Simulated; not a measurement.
# SnH6K2O6, r2SCAN: a self-consistent calculation at fixed positions

Program: an electronic-structure code (development build), plane waves with its own PAW datasets. The cell comes from a database entry, at a slightly scaled volume.

## Input

Lengths are in Å, energies in eV and positions fractional. Keys for the starting density, mixing and convergence are left out.

```yaml
crystal:
  lattice:
    - [3.251365, 1.877172, 4.246011]
    - [-3.251365, 1.877172, 4.246011]
    - [0.0, -3.754355, 4.246011]
  atoms:
    - { symbol: Sn, position: [0.0, 0.0, 0.0] }
    - { symbol: H, position: [0.23731, 0.359005, 0.797866] }
    - { symbol: H, position: [0.797866, 0.23731, 0.359005] }
    - { symbol: H, position: [0.359005, 0.797866, 0.23731] }
    - { symbol: H, position: [0.76269, 0.640995, 0.202134] }
    - { symbol: H, position: [0.202134, 0.76269, 0.640995] }
    - { symbol: H, position: [0.640995, 0.202134, 0.76269] }
    - { symbol: K, position: [0.28715, 0.28715, 0.28715] }
    - { symbol: K, position: [0.71285, 0.71285, 0.71285] }
    - { symbol: O, position: [0.296, 0.1778, 0.7986] }
    - { symbol: O, position: [0.7986, 0.296, 0.1778] }
    - { symbol: O, position: [0.1778, 0.7986, 0.296] }
    - { symbol: O, position: [0.704, 0.8222, 0.2014] }
    - { symbol: O, position: [0.2014, 0.704, 0.8222] }
    - { symbol: O, position: [0.8222, 0.2014, 0.704] }
kpoints:
  mp_grid: { grid: [4, 4, 4], shift: [0.5, 0.5, 0.5] }
magnetization:
  spin_polarized: false
scf:
  occupations: { method: gaussian, width: 0.2101 }
  lower_state_search: "off"
hamiltonian:
  pseudopotentials: { kind: paw }
  xc: r2scan
basis:
  ecutwfc: 500
```

## Result

- Free energy: -12636.8683 eV per cell, -842.4579 eV per atom (its zero depends on the PAW datasets)
- Energy extrapolated to zero smearing: -12636.8683 eV per cell
- Valence electrons: 74
- k-points at the start of the run: 12
- Spin: not polarised

Electrons near each atom are the smooth valence density's integral over a sphere (radii in Å: Sn 1.40, H 0.66, K 1.40, O 0.95). The spheres may overlap, only waves up to 11 Å⁻¹ are summed, and the values aren't ionic charges.

| Atom | Electrons |
|---|---|
| Sn 1 | 12.78 |
| H 2 | 1.07 |
| H 3 | 1.07 |
| H 4 | 1.07 |
| H 5 | 1.07 |
| H 6 | 1.07 |
| H 7 | 1.07 |
| K 8 | 7.85 |
| K 9 | 7.85 |
| O 10 | 5.91 |
| O 11 | 5.91 |
| O 12 | 5.91 |
| O 13 | 5.91 |
| O 14 | 5.91 |
| O 15 | 5.91 |

Long-wave Fourier components of the smooth valence density, as its integral over the cell times exp(-iG·r), in electrons:

| h k l | d, Å | Re | Im |
|---|---|---|---|
| 0 0 1 | 5.151 | 12.5 | 0.00 |
| 0 1 0 | 5.151 | 12.5 | 0.00 |
| 1 0 0 | 5.151 | 12.5 | 0.00 |
| 1 1 1 | 4.246 | 10.8 | 0.00 |
| 1 0 1 | 4.219 | 8.32 | 0.00 |
| 0 1 1 | 4.219 | 8.32 | 0.00 |
| 1 1 0 | 4.219 | 8.32 | 0.00 |
| 0 1 -1 | 3.251 | 8.70 | 0.00 |
| 1 0 -1 | 3.251 | 8.70 | 0.00 |
| 1 -1 0 | 3.251 | 8.70 | 0.00 |
| 1 1 2 | 2.772 | 4.35 | 0.00 |
| 1 2 1 | 2.772 | 4.35 | 0.00 |
| 2 1 1 | 2.772 | 4.35 | 0.00 |
| 1 -1 1 | 2.749 | 5.93 | 0.00 |

This state isn't known to be the ground state.
